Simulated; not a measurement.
# Rh8B4, PBE: a self-consistent calculation at fixed positions

Program: an electronic-structure code (development build), plane waves with its own PAW datasets. The cell is a slab in vacuum. It was generated, and needn't be a real material.

## Input

Lengths are in Å, energies in eV and positions fractional. Keys for the starting density, mixing and convergence are left out.

```yaml
crystal:
  lattice:
    - [3.795167, 0.0, 0.0]
    - [-0.264872, 9.217821, 0.0]
    - [0.0, 0.0, 12.256254]
  atoms:
    - { symbol: Rh, position: [0.229493, 0.317288, 0.28021] }
    - { symbol: Rh, position: [0.683657, 0.956769, 0.142845] }
    - { symbol: Rh, position: [0.217283, 0.697506, 0.217791] }
    - { symbol: Rh, position: [0.748768, 0.332756, 0.103907] }
    - { symbol: Rh, position: [0.297098, 0.130409, 0.087786] }
    - { symbol: Rh, position: [0.762077, 0.651125, 0.060782] }
    - { symbol: Rh, position: [0.210583, 0.034057, 0.296367] }
    - { symbol: Rh, position: [0.722487, 0.504429, 0.264205] }
    - { symbol: B, position: [0.269996, 0.459004, 0.121519] }
    - { symbol: B, position: [0.706632, 0.793195, 0.327482] }
    - { symbol: B, position: [0.252136, 0.868173, 0.04014] }
    - { symbol: B, position: [0.738683, 0.203474, 0.248934] }
kpoints:
  mp_grid: { grid: [5, 2, 1], shift: [0.0, 0.5, 0.0] }
magnetization:
  spin_polarized: false
scf:
  occupations: { method: fermi_dirac }
  lower_state_search: "off"
hamiltonian:
  pseudopotentials: { kind: paw }
  xc: pbe
basis:
  ecutwfc: 420
```

## Result

- Free energy: -51833.3790 eV per cell, -4319.4482 eV per atom (its zero depends on the PAW datasets)
- Energy extrapolated to zero smearing: -51833.0743 eV per cell
- Valence electrons: 148
- k-points at the start of the run: 5
- Spin: not polarised

Electrons near each atom are the smooth valence density's integral over a sphere (radii in Å: Rh 1.40, B 1.15). The spheres may overlap, only waves up to 11 Å⁻¹ are summed, and the values aren't ionic charges.

| Atom | Electrons |
|---|---|
| Rh 1 | 16.38 |
| Rh 2 | 16.25 |
| Rh 3 | 16.07 |
| Rh 4 | 16.43 |
| Rh 5 | 16.24 |
| Rh 6 | 15.87 |
| Rh 7 | 15.96 |
| Rh 8 | 16.22 |
| B 9 | 2.52 |
| B 10 | 2.08 |
| B 11 | 2.23 |
| B 12 | 2.67 |

Long-wave Fourier components of the smooth valence density, as its integral over the cell times exp(-iG·r), in electrons:

| h k l | d, Å | Re | Im |
|---|---|---|---|
| 0 0 1 | 12.256 | 50.2 | -110 |
| 0 1 0 | 9.218 | -2.33 | -9.40 |
| 0 1 1 | 7.367 | -8.06 | 3.56 |
| 0 1 -1 | 7.367 | 9.37 | -2.21 |
| 0 0 2 | 6.128 | -38.6 | -44.1 |
| 0 1 2 | 5.103 | 6.48 | 1.01 |
| 0 1 -2 | 5.103 | 5.10 | 6.59 |
| 0 2 0 | 4.609 | 3.82 | -9.40 |
| 0 2 1 | 4.314 | -8.84 | -15.9 |
| 0 2 -1 | 4.314 | -3.48 | -2.73 |
| 0 0 3 | 4.085 | 2.30 | -0.49 |
| 1 0 0 | 3.794 | -3.62 | -0.09 |
| 0 1 3 | 3.735 | -9.13 | -17.9 |
| 0 1 -3 | 3.735 | 0.88 | 6.21 |

This state isn't known to be the ground state.
